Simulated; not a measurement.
# Ho2Rh4, a composed functional: a self-consistent calculation at fixed positions

Program: an electronic-structure code (development build), plane waves with its own PAW datasets. The cell is a known structure type with other elements put in, at an estimated volume. It was generated, and needn't be a real material.

## Input

Lengths are in Å, energies in eV and positions fractional. Keys for the starting density, mixing and convergence are left out.

```yaml
crystal:
  lattice:
    - [0.0, 3.885845, 3.885845]
    - [3.885845, 0.0, 3.885845]
    - [3.885845, 3.885845, 0.0]
  atoms:
    - { symbol: Ho, position: [0.0, 0.0, 0.0] }
    - { symbol: Ho, position: [0.25, 0.25, 0.25] }
    - { symbol: Rh, position: [0.625, 0.625, 0.625] }
    - { symbol: Rh, position: [0.125, 0.625, 0.625] }
    - { symbol: Rh, position: [0.625, 0.625, 0.125] }
    - { symbol: Rh, position: [0.625, 0.125, 0.625] }
kpoints:
  mp_grid: { grid: [4, 4, 4], shift: [0.0, 0.0, 0.0] }
magnetization:
  spin_polarized: false
scf:
  occupations: { method: fermi_dirac }
  lower_state_search: "off"
hamiltonian:
  pseudopotentials: { kind: paw }
  xc: { exchange: rpw86, correlation: vwn5 }
basis:
  ecutwfc: 420
```

## Result

- Free energy: -48918.5400 eV per cell, -8153.0900 eV per atom (its zero depends on the PAW datasets)
- Energy extrapolated to zero smearing: -48917.8834 eV per cell
- Valence electrons: 110
- k-points at the start of the run: 8
- Spin: not polarised

Electrons near each atom are the smooth valence density's integral over a sphere (radii in Å: Ho 1.40, Rh 1.40). The spheres may overlap, only waves up to 11 Å⁻¹ are summed, and the values aren't ionic charges.

| Atom | Electrons |
|---|---|
| Ho 1 | 18.98 |
| Ho 2 | 18.98 |
| Rh 3 | 16.24 |
| Rh 4 | 16.24 |
| Rh 5 | 16.24 |
| Rh 6 | 16.24 |

Long-wave Fourier components of the smooth valence density, as its integral over the cell times exp(-iG·r), in electrons:

| h k l | d, Å | Re | Im |
|---|---|---|---|
| 1 1 1 | 4.487 | -2.63 | -2.63 |
| 0 1 0 | 4.487 | -2.63 | 2.63 |
| 1 0 0 | 4.487 | -2.63 | 2.63 |
| 0 0 1 | 4.487 | -2.63 | 2.63 |
| 1 2 1 | 2.748 | 25.4 | 0.00 |
| 2 1 1 | 2.748 | 25.4 | 0.00 |
| 0 1 -1 | 2.748 | 25.4 | 0.00 |
| 1 0 -1 | 2.748 | 25.4 | 0.00 |
| 1 1 2 | 2.748 | 25.4 | 0.00 |
| 1 -1 0 | 2.748 | 25.4 | 0.00 |
| 0 2 1 | 2.343 | 23.0 | 23.0 |
| 1 2 2 | 2.343 | 23.0 | -23.0 |
| 2 0 1 | 2.343 | 23.0 | 23.0 |
| 2 1 2 | 2.343 | 23.0 | -23.0 |

A later search on this cell and these settings reached a state 9.8 meV per atom lower, so the state above isn't the ground state.
